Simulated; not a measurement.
# Ga4Pt11S, r2SCAN: a self-consistent calculation at fixed positions

Program: an electronic-structure code (development build), plane waves with its own PAW datasets. The cell is a crystal's, with a point defect. It was generated, and needn't be a real material.

## Input

Lengths are in Å, energies in eV and positions fractional. Keys for the starting density, mixing and convergence are left out.

```yaml
crystal:
  lattice:
    - [5.499401, 0.03473, -0.019797]
    - [0.03473, 5.762275, -0.124862]
    - [-0.028528, -0.179936, 8.355903]
  atoms:
    - { symbol: Ga, position: [0.032179, 0.494543, 0.23546] }
    - { symbol: Ga, position: [0.519771, 0.007874, 0.254895] }
    - { symbol: Ga, position: [0.494618, 0.995386, 0.731717] }
    - { symbol: Ga, position: [0.008677, 0.500988, 0.731499] }
    - { symbol: Pt, position: [0.238487, 0.733917, 0.986286] }
    - { symbol: Pt, position: [0.26009, 0.213629, 0.006405] }
    - { symbol: S, position: [0.762433, 0.272781, 0.001145] }
    - { symbol: Pt, position: [0.749827, 0.75679, 0.00956] }
    - { symbol: Pt, position: [0.976142, 0.992672, 0.214613] }
    - { symbol: Pt, position: [0.486854, 0.492574, 0.764732] }
    - { symbol: Pt, position: [0.033992, 0.982388, 0.753431] }
    - { symbol: Pt, position: [0.459115, 0.492136, 0.248335] }
    - { symbol: Pt, position: [0.29863, 0.777324, 0.497053] }
    - { symbol: Pt, position: [0.187829, 0.285346, 0.496511] }
    - { symbol: Pt, position: [0.723266, 0.188532, 0.500035] }
    - { symbol: Pt, position: [0.811007, 0.739954, 0.492731] }
kpoints:
  mp_grid: { grid: [4, 3, 2], shift: [0.5, 0.0, 0.0] }
magnetization:
  spin_polarized: false
scf:
  occupations: { method: gaussian, width: 0.0107 }
  lower_state_search: "off"
hamiltonian:
  pseudopotentials: { kind: paw }
  xc: r2scan
basis:
  ecutwfc: 500
```

## Result

- Free energy: -153973.7127 eV per cell, -9623.3570 eV per atom (its zero depends on the PAW datasets)
- Energy extrapolated to zero smearing: -153973.7122 eV per cell
- Valence electrons: 256
- k-points at the start of the run: 12
- Spin: not polarised

Electrons near each atom are the smooth valence density's integral over a sphere (radii in Å: Ga 1.40, Pt 1.40, S 1.32). The spheres may overlap, only waves up to 11 Å⁻¹ are summed, and the values aren't ionic charges.

| Atom | Electrons |
|---|---|
| Ga 1 | 12.12 |
| Ga 2 | 12.04 |
| Ga 3 | 12.01 |
| Ga 4 | 12.01 |
| Pt 5 | 17.06 |
| Pt 6 | 16.97 |
| S 7 | 5.13 |
| Pt 8 | 17.02 |
| Pt 9 | 17.08 |
| Pt 10 | 16.89 |
| Pt 11 | 16.99 |
| Pt 12 | 16.99 |
| Pt 13 | 17.00 |
| Pt 14 | 16.98 |
| Pt 15 | 17.02 |
| Pt 16 | 16.95 |

Long-wave Fourier components of the smooth valence density, as its integral over the cell times exp(-iG·r), in electrons:

| h k l | d, Å | Re | Im |
|---|---|---|---|
| 0 0 1 | 8.350 | -7.86 | -1.48 |
| 0 1 0 | 5.758 | 5.97 | 12.9 |
| 1 0 0 | 5.499 | 4.73 | -18.2 |
| 0 1 -1 | 4.839 | 1.37 | 9.47 |
| 0 1 1 | 4.647 | -3.90 | 9.50 |
| 1 0 -1 | 4.607 | -4.85 | -10.3 |
| 1 0 1 | 4.579 | 3.98 | -10.7 |
| 0 0 2 | 4.175 | 5.02 | -7.26 |
| 1 1 0 | 4.001 | -0.82 | 13.3 |
| 1 -1 0 | 3.953 | 17.3 | 7.50 |
| 1 1 -1 | 3.658 | -10.1 | -5.71 |
| 1 -1 1 | 3.608 | 27.9 | -11.8 |
| 1 1 1 | 3.560 | 8.06 | 1.71 |
| 1 -1 -1 | 3.539 | 7.93 | -5.56 |

This state isn't known to be the ground state.
